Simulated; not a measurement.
# Te6W2, RPBE: a self-consistent calculation at fixed positions

Program: an electronic-structure code (development build), plane waves with its own PAW datasets. The cell is a known structure type with other elements put in, at an estimated volume. It was generated, and needn't be a real material.

## Input

Lengths are in Å, energies in eV and positions fractional. Keys for the starting density, mixing and convergence are left out.

```yaml
crystal:
  lattice:
    - [6.54807145, 0.0, 0.0]
    - [-3.27403522, 5.67080091, 0.0]
    - [0.0, 0.0, 6.11882728]
  atoms:
    - { symbol: Te, position: [0.0, 0.3333, 0.25] }
    - { symbol: Te, position: [0.6667, 0.6667, 0.25] }
    - { symbol: Te, position: [0.3333, 0.0, 0.25] }
    - { symbol: Te, position: [0.6667, 0.0, 0.75] }
    - { symbol: Te, position: [0.3333, 0.3333, 0.75] }
    - { symbol: Te, position: [0.0, 0.6667, 0.75] }
    - { symbol: W, position: [0.0, 0.0, 0.0] }
    - { symbol: W, position: [0.3333, 0.6667, 0.5] }
kpoints:
  mp_grid: { grid: [3, 3, 3], shift: [0.0, 0.0, 0.0] }
magnetization:
  spin_polarized: false
scf:
  occupations: { method: fermi_dirac }
  lower_state_search: "off"
hamiltonian:
  pseudopotentials: { kind: paw }
  xc: rpbe
basis:
  ecutwfc: 420
```

## Result

- Free energy: -62725.9026 eV per cell, -7840.7378 eV per atom (its zero depends on the PAW datasets)
- Energy extrapolated to zero smearing: -62725.7826 eV per cell
- Valence electrons: 124
- k-points at the start of the run: 10
- Spin: not polarised

Electrons near each atom are the smooth valence density's integral over a sphere (radii in Å: Te 1.40, W 1.40). The spheres may overlap, only waves up to 11 Å⁻¹ are summed, and the values aren't ionic charges.

| Atom | Electrons |
|---|---|
| Te 1 | 14.13 |
| Te 2 | 14.13 |
| Te 3 | 14.13 |
| Te 4 | 14.13 |
| Te 5 | 14.13 |
| Te 6 | 14.13 |
| W 7 | 12.51 |
| W 8 | 12.51 |

Long-wave Fourier components of the smooth valence density, as its integral over the cell times exp(-iG·r), in electrons:

| h k l | d, Å | Re | Im |
|---|---|---|---|
| 0 1 0 | 5.671 | 5.74 | 9.91 |
| 1 0 0 | 5.671 | 5.74 | -9.91 |
| 1 -1 0 | 5.671 | 5.73 | 9.91 |
| 0 1 1 | 4.159 | 14.6 | -8.45 |
| 0 1 -1 | 4.159 | 14.6 | -8.45 |
| 1 0 1 | 4.159 | 14.6 | 8.45 |
| 1 0 -1 | 4.159 | 14.6 | 8.45 |
| 1 -1 1 | 4.159 | 14.6 | -8.45 |
| 1 -1 -1 | 4.159 | 14.6 | -8.45 |
| 1 1 0 | 3.274 | -14.1 | 0.00 |
| 2 -1 0 | 3.274 | -14.1 | 0.01 |
| 1 -2 0 | 3.274 | -14.1 | 0.01 |
| 0 0 2 | 3.059 | -42.2 | 0.00 |
| 1 1 1 | 2.887 | -46.9 | 0.00 |

This state isn't known to be the ground state.
